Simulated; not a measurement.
# K2Se, PBE: a self-consistent calculation at fixed positions

Program: an electronic-structure code (development build), plane waves with its own PAW datasets. The cell is strained, with displaced atoms. It was generated, and needn't be a real material.

## Input

Lengths are in Å, energies in eV and positions fractional. Keys for the starting density, mixing and convergence are left out.

```yaml
crystal:
  lattice:
    - [-0.023556, 3.784558, 3.782401]
    - [3.7695, -0.005594, 3.76444]
    - [3.78073, 3.777827, -0.016824]
  atoms:
    - { symbol: K, position: [0.263228, 0.277327, 0.205806] }
    - { symbol: K, position: [0.715775, 0.740024, 0.7823] }
    - { symbol: Se, position: [0.023183, 0.965548, 0.014229] }
kpoints:
  mp_grid: { grid: [4, 4, 4], shift: [0.0, 0.0, 0.5] }
magnetization:
  spin_polarized: false
scf:
  occupations: { method: fermi_dirac }
  lower_state_search: "off"
hamiltonian:
  pseudopotentials: { kind: paw }
  xc: pbe
basis:
  ecutwfc: 420
```

## Result

- Free energy: -8547.7863 eV per cell, -2849.2621 eV per atom (its zero depends on the PAW datasets)
- Energy extrapolated to zero smearing: -8547.7863 eV per cell
- Valence electrons: 34
- k-points at the start of the run: 32
- Spin: not polarised

Electrons near each atom are the smooth valence density's integral over a sphere (radii in Å: K 1.40, Se 1.40). The spheres may overlap, only waves up to 11 Å⁻¹ are summed, and the values aren't ionic charges.

| Atom | Electrons |
|---|---|
| K 1 | 7.87 |
| K 2 | 7.86 |
| Se 3 | 15.03 |

Long-wave Fourier components of the smooth valence density, as its integral over the cell times exp(-iG·r), in electrons:

| h k l | d, Å | Re | Im |
|---|---|---|---|
| 1 0 0 | 4.388 | 11.4 | -2.09 |
| 0 0 1 | 4.378 | 16.5 | -1.09 |
| 0 1 0 | 4.361 | 11.6 | 2.98 |
| 1 1 1 | 4.352 | 13.8 | -0.24 |
| 0 1 1 | 3.787 | 0.48 | 1.78 |
| 1 0 1 | 3.784 | 0.26 | -4.14 |
| 1 1 0 | 3.782 | 0.89 | 0.75 |
| 1 0 -1 | 2.688 | 18.4 | -0.34 |
| 1 -1 0 | 2.681 | 18.3 | -2.48 |
| 2 1 1 | 2.675 | 18.7 | -0.63 |
| 0 1 -1 | 2.675 | 18.0 | 2.24 |
| 1 1 2 | 2.672 | 18.7 | -0.32 |
| 1 2 1 | 2.664 | 18.6 | 1.92 |
| 1 -1 -1 | 2.291 | 10.4 | -2.21 |

This state isn't known to be the ground state.
